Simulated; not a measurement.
# N8Ge6, PBE: a self-consistent calculation at fixed positions

Program: an electronic-structure code (development build), plane waves with its own PAW datasets. The cell is disordered. It was generated, and needn't be a real material.

## Input

Lengths are in Å, energies in eV and positions fractional. Keys for the starting density, mixing and convergence are left out.

```yaml
crystal:
  lattice:
    - [6.787066, -0.000255, -0.584424]
    - [-0.358148, 4.774814, -0.330777]
    - [0.160291, 0.885001, 5.185473]
  atoms:
    - { symbol: "N", position: [0.911392, 0.461939, 0.956111] }
    - { symbol: "N", position: [0.123965, 0.108535, 0.441117] }
    - { symbol: "N", position: [0.289138, 0.662436, 0.301593] }
    - { symbol: "N", position: [0.344314, 0.36123, 0.570788] }
    - { symbol: "N", position: [0.980589, 0.957618, 0.131904] }
    - { symbol: "N", position: [0.095116, 0.327185, 0.735217] }
    - { symbol: "N", position: [0.864266, 0.934285, 0.533679] }
    - { symbol: "N", position: [0.810795, 0.220736, 0.255757] }
    - { symbol: Ge, position: [0.231211, 0.858465, 0.881142] }
    - { symbol: Ge, position: [0.694304, 0.087125, 0.861195] }
    - { symbol: Ge, position: [0.637956, 0.593525, 0.690716] }
    - { symbol: Ge, position: [0.691261, 0.650746, 0.194929] }
    - { symbol: Ge, position: [0.37336, 0.359238, 0.01237] }
    - { symbol: Ge, position: [0.509778, 0.031343, 0.404376] }
kpoints:
  mp_grid: { grid: [3, 4, 4], shift: [0.0, 0.5, 0.5] }
magnetization:
  spin_polarized: false
scf:
  occupations: { method: fermi_dirac }
  lower_state_search: "off"
hamiltonian:
  pseudopotentials: { kind: paw }
  xc: pbe
basis:
  ecutwfc: 420
```

## Result

- Free energy: -28812.9292 eV per cell, -2058.0664 eV per atom (its zero depends on the PAW datasets)
- Energy extrapolated to zero smearing: -28812.8063 eV per cell
- Valence electrons: 124
- k-points at the start of the run: 24
- Spin: not polarised

Electrons near each atom are the smooth valence density's integral over a sphere (radii in Å: N 1.02, Ge 1.40). The spheres may overlap, only waves up to 11 Å⁻¹ are summed, and the values aren't ionic charges.

| Atom | Electrons |
|---|---|
| N 1 | 4.48 |
| N 2 | 4.31 |
| N 3 | 4.43 |
| N 4 | 4.52 |
| N 5 | 4.41 |
| N 6 | 4.39 |
| N 7 | 4.45 |
| N 8 | 4.52 |
| Ge 9 | 12.62 |
| Ge 10 | 13.05 |
| Ge 11 | 13.13 |
| Ge 12 | 13.01 |
| Ge 13 | 13.00 |
| Ge 14 | 12.96 |

Long-wave Fourier components of the smooth valence density, as its integral over the cell times exp(-iG·r), in electrons:

| h k l | d, Å | Re | Im |
|---|---|---|---|
| 1 0 0 | 6.788 | -20.7 | 9.23 |
| 0 0 1 | 5.232 | 11.3 | 4.54 |
| 0 1 0 | 4.767 | 5.73 | -0.58 |
| 1 0 -1 | 4.243 | 0.98 | -4.32 |
| 1 0 1 | 4.051 | 6.57 | -1.95 |
| 1 -1 0 | 4.024 | 10.8 | -0.59 |
| 1 1 0 | 3.790 | 0.30 | -0.50 |
| 0 1 1 | 3.701 | -4.41 | -2.57 |
| 2 0 0 | 3.394 | -18.0 | -8.90 |
| 0 1 -1 | 3.370 | -10.2 | 0.88 |
| 1 -1 -1 | 3.369 | -1.15 | -2.11 |
| 1 1 1 | 3.141 | 10.2 | 12.3 |
| 1 -1 1 | 3.036 | -1.64 | -7.41 |
| 1 1 -1 | 3.002 | 10.1 | -0.03 |

This state isn't known to be the ground state.
